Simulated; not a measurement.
# Fe3Ni, a composed functional: a self-consistent calculation at fixed positions

Program: an electronic-structure code (development build), plane waves with its own PAW datasets. The cell is a known structure type with other elements put in, at an estimated volume. It was generated, and needn't be a real material.

## Input

Lengths are in Å, energies in eV and positions fractional. Keys for the starting density, mixing and convergence are left out.

```yaml
crystal:
  lattice:
    - [3.724801, 0.0, 0.0]
    - [0.0, 3.724801, 0.0]
    - [0.0, 0.0, 3.724801]
  atoms:
    - { symbol: Fe, position: [0.0, 0.5, 0.5], spin: 4.0 }
    - { symbol: Fe, position: [0.5, 0.0, 0.5], spin: 4.0 }
    - { symbol: Fe, position: [0.5, 0.5, 0.0], spin: 4.0 }
    - { symbol: Ni, position: [0.0, 0.0, 0.0], spin: 2.0 }
kpoints:
  mp_grid: { grid: [5, 5, 5], shift: [0, 0, 0] }
magnetization:
  spin_polarized: true
scf:
  occupations: { method: fermi_dirac, width: 0.0618 }
hamiltonian:
  pseudopotentials: { kind: paw }
  xc:
    exchange: pbe
    correlation: pbe
    exx: { coeff: 0.283, omega: 0.3 }
basis:
  ecutwfc: 420
```

## Result

- Free energy: -19274.4708 eV per cell, -4818.6177 eV per atom (its zero depends on the PAW datasets)
- Energy extrapolated to zero smearing: -19274.4667 eV per cell
- Valence electrons: 66
- k-points at the start of the run: 10
- Spin: collinear
- Total spin moment of the cell: about 10.5 μB

Electrons near each atom are the smooth valence density's integral over a sphere (radii in Å: Fe 1.40, Ni 1.38). The spheres may overlap, only waves up to 11 Å⁻¹ are summed, and the values aren't ionic charges. The spin moments are the program's own, from other spheres that don't overlap.

| Atom | Electrons | Spin moment, μB |
|---|---|---|
| Fe 1 | 15.53 | 3.31 |
| Fe 2 | 15.49 | 3.45 |
| Fe 3 | 15.53 | 3.31 |
| Ni 4 | 17.81 | 0.91 |

Long-wave Fourier components of the smooth valence density, as its integral over the cell times exp(-iG·r), in electrons:

| h k l | d, Å | Re | Im |
|---|---|---|---|
| 0 0 1 | 3.725 | 2.28 | 0.00 |
| 0 1 0 | 3.725 | 2.25 | 0.00 |
| 1 0 0 | 3.725 | 2.28 | 0.00 |
| 0 1 1 | 2.634 | 2.37 | 0.00 |
| 0 1 -1 | 2.634 | 2.29 | 0.00 |
| 1 0 1 | 2.634 | 2.20 | 0.00 |
| 1 0 -1 | 2.634 | 2.27 | 0.00 |
| 1 1 0 | 2.634 | 2.29 | 0.00 |
| 1 -1 0 | 2.634 | 2.37 | 0.00 |
| 1 1 1 | 2.151 | 37.9 | 0.00 |
| 1 1 -1 | 2.151 | 37.7 | 0.00 |
| 1 -1 1 | 2.151 | 37.9 | 0.00 |
| 1 -1 -1 | 2.151 | 37.9 | 0.00 |
| 0 0 2 | 1.862 | 33.2 | 0.00 |

This state isn't known to be the ground state.
